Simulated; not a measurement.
# Na8C8, PBEsol: a self-consistent calculation at fixed positions

Program: an electronic-structure code (development build), plane waves with its own PAW datasets. The cell is strained, with displaced atoms. It was generated, and needn't be a real material.

## Input

Lengths are in Å, energies in eV and positions fractional. Keys for the starting density, mixing and convergence are left out.

```yaml
crystal:
  lattice:
    - [-0.00659, 6.740477, 0.012706]
    - [6.736425, -0.00659, -0.001572]
    - [3.36645, 3.354558, -6.61169]
  atoms:
    - { symbol: Na, position: [0.253168, 0.439448, 0.499632] }
    - { symbol: Na, position: [0.437657, 0.746612, 0.000752] }
    - { symbol: Na, position: [0.746371, 0.04992, 0.505375] }
    - { symbol: Na, position: [0.052585, 0.253327, 0.001256] }
    - { symbol: Na, position: [0.749658, 0.558412, 0.500089] }
    - { symbol: Na, position: [0.558437, 0.252844, 0.999854] }
    - { symbol: Na, position: [0.244525, 0.935335, 0.499872] }
    - { symbol: Na, position: [0.940562, 0.752963, 0.002078] }
    - { symbol: C, position: [0.433361, 0.184497, 0.754014] }
    - { symbol: C, position: [0.193325, 0.309058, 0.249514] }
    - { symbol: C, position: [0.315915, 0.068056, 0.743313] }
    - { symbol: C, position: [0.058832, 0.432378, 0.254462] }
    - { symbol: C, position: [0.565346, 0.814706, 0.255257] }
    - { symbol: C, position: [0.815981, 0.700245, 0.751107] }
    - { symbol: C, position: [0.69314, 0.937503, 0.247398] }
    - { symbol: C, position: [0.941178, 0.563643, 0.751751] }
kpoints:
  mp_grid: { grid: [3, 3, 3], shift: [0.5, 0.0, 0.0] }
magnetization:
  spin_polarized: false
scf:
  occupations: { method: fermi_dirac }
  lower_state_search: "off"
hamiltonian:
  pseudopotentials: { kind: paw }
  xc: pbesol
basis:
  ecutwfc: 420
```

## Result

- Free energy: -13774.4835 eV per cell, -860.9052 eV per atom (its zero depends on the PAW datasets)
- Energy extrapolated to zero smearing: -13774.4835 eV per cell
- Valence electrons: 104
- k-points at the start of the run: 14
- Spin: not polarised

Electrons near each atom are the smooth valence density's integral over a sphere (radii in Å: Na 1.40, C 1.06). The spheres may overlap, only waves up to 11 Å⁻¹ are summed, and the values aren't ionic charges.

| Atom | Electrons |
|---|---|
| Na 1 | 8.27 |
| Na 2 | 8.26 |
| Na 3 | 8.28 |
| Na 4 | 8.28 |
| Na 5 | 8.27 |
| Na 6 | 8.27 |
| Na 7 | 8.28 |
| Na 8 | 8.27 |
| C 9 | 4.41 |
| C 10 | 4.23 |
| C 11 | 4.41 |
| C 12 | 4.23 |
| C 13 | 4.43 |
| C 14 | 4.19 |
| C 15 | 4.44 |
| C 16 | 4.18 |

Long-wave Fourier components of the smooth valence density, as its integral over the cell times exp(-iG·r), in electrons:

| h k l | d, Å | Re | Im |
|---|---|---|---|
| 0 0 1 | 6.617 | -0.15 | 0.04 |
| 1 0 0 | 6.015 | 0.17 | 0.11 |
| 0 1 1 | 6.005 | -0.45 | -0.24 |
| 0 1 0 | 6.002 | 0.24 | 0.45 |
| 1 0 1 | 5.997 | 0.29 | 0.21 |
| 1 -1 0 | 4.769 | 0.76 | 0.23 |
| 1 1 1 | 4.760 | 0.03 | -0.17 |
| 1 -1 -1 | 3.875 | -20.6 | 0.30 |
| 1 1 0 | 3.869 | -20.0 | 0.93 |
| 1 -1 1 | 3.864 | 19.6 | -0.18 |
| 1 1 2 | 3.860 | 21.6 | -0.33 |
| 1 0 -1 | 3.698 | 0.20 | 0.38 |
| 0 1 2 | 3.691 | -0.79 | -0.26 |
| 0 1 -1 | 3.690 | -0.44 | -0.94 |

This state isn't known to be the ground state.
